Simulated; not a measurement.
# F4, PBE: a self-consistent calculation at fixed positions

Program: an electronic-structure code (development build), plane waves with its own PAW datasets. The cell is strained, with displaced atoms. It was generated, and needn't be a real material.

## Input

Lengths are in Å, energies in eV and positions fractional. Keys for the starting density, mixing and convergence are left out.

```yaml
crystal:
  lattice:
    - [2.763702, 1.626042, -0.007027]
    - [2.760069, -1.619949, 0.007369]
    - [1.540911, 0.032935, -7.176949]
  atoms:
    - { symbol: F, position: [0.618753, 0.979944, 0.873651] }
    - { symbol: F, position: [0.048511, 0.355704, 0.601348] }
    - { symbol: F, position: [0.361073, 0.019361, 0.103295] }
    - { symbol: F, position: [0.918438, 0.606866, 0.41229] }
kpoints:
  mp_grid: { grid: [6, 6, 3], shift: [0.5, 0.5, 0.0] }
magnetization:
  spin_polarized: false
scf:
  occupations: { method: fermi_dirac }
  lower_state_search: "off"
hamiltonian:
  pseudopotentials: { kind: paw }
  xc: pbe
basis:
  ecutwfc: 420
```

## Result

- Free energy: -3221.4376 eV per cell, -805.3594 eV per atom (its zero depends on the PAW datasets)
- Energy extrapolated to zero smearing: -3221.4266 eV per cell
- Valence electrons: 28
- k-points at the start of the run: 54
- Spin: not polarised

Electrons near each atom are the smooth valence density's integral over a sphere (radii in Å: F 0.96). The spheres may overlap, only waves up to 11 Å⁻¹ are summed, and the values aren't ionic charges.

| Atom | Electrons |
|---|---|
| F 1 | 6.32 |
| F 2 | 6.47 |
| F 3 | 6.32 |
| F 4 | 6.47 |

Long-wave Fourier components of the smooth valence density, as its integral over the cell times exp(-iG·r), in electrons:

| h k l | d, Å | Re | Im |
|---|---|---|---|
| 0 0 1 | 7.177 | -0.99 | 1.19 |
| 0 0 2 | 3.588 | 5.70 | -0.15 |
| 1 0 0 | 2.783 | 2.18 | 0.51 |
| 0 1 0 | 2.782 | 2.85 | -0.80 |
| 1 1 1 | 2.723 | -0.27 | 0.35 |
| 1 0 1 | 2.702 | -14.9 | -1.64 |
| 1 1 0 | 2.700 | -16.4 | -2.48 |
| 0 1 1 | 2.686 | 16.0 | 1.19 |
| 0 1 -1 | 2.510 | 9.35 | -0.27 |
| 1 0 -1 | 2.499 | -9.33 | -1.32 |
| 1 1 2 | 2.415 | -12.6 | -2.22 |
| 0 0 3 | 2.392 | -3.14 | -1.41 |
| 1 1 -1 | 2.369 | 3.37 | 1.32 |
| 1 0 2 | 2.333 | -7.17 | -1.46 |

This state isn't known to be the ground state.
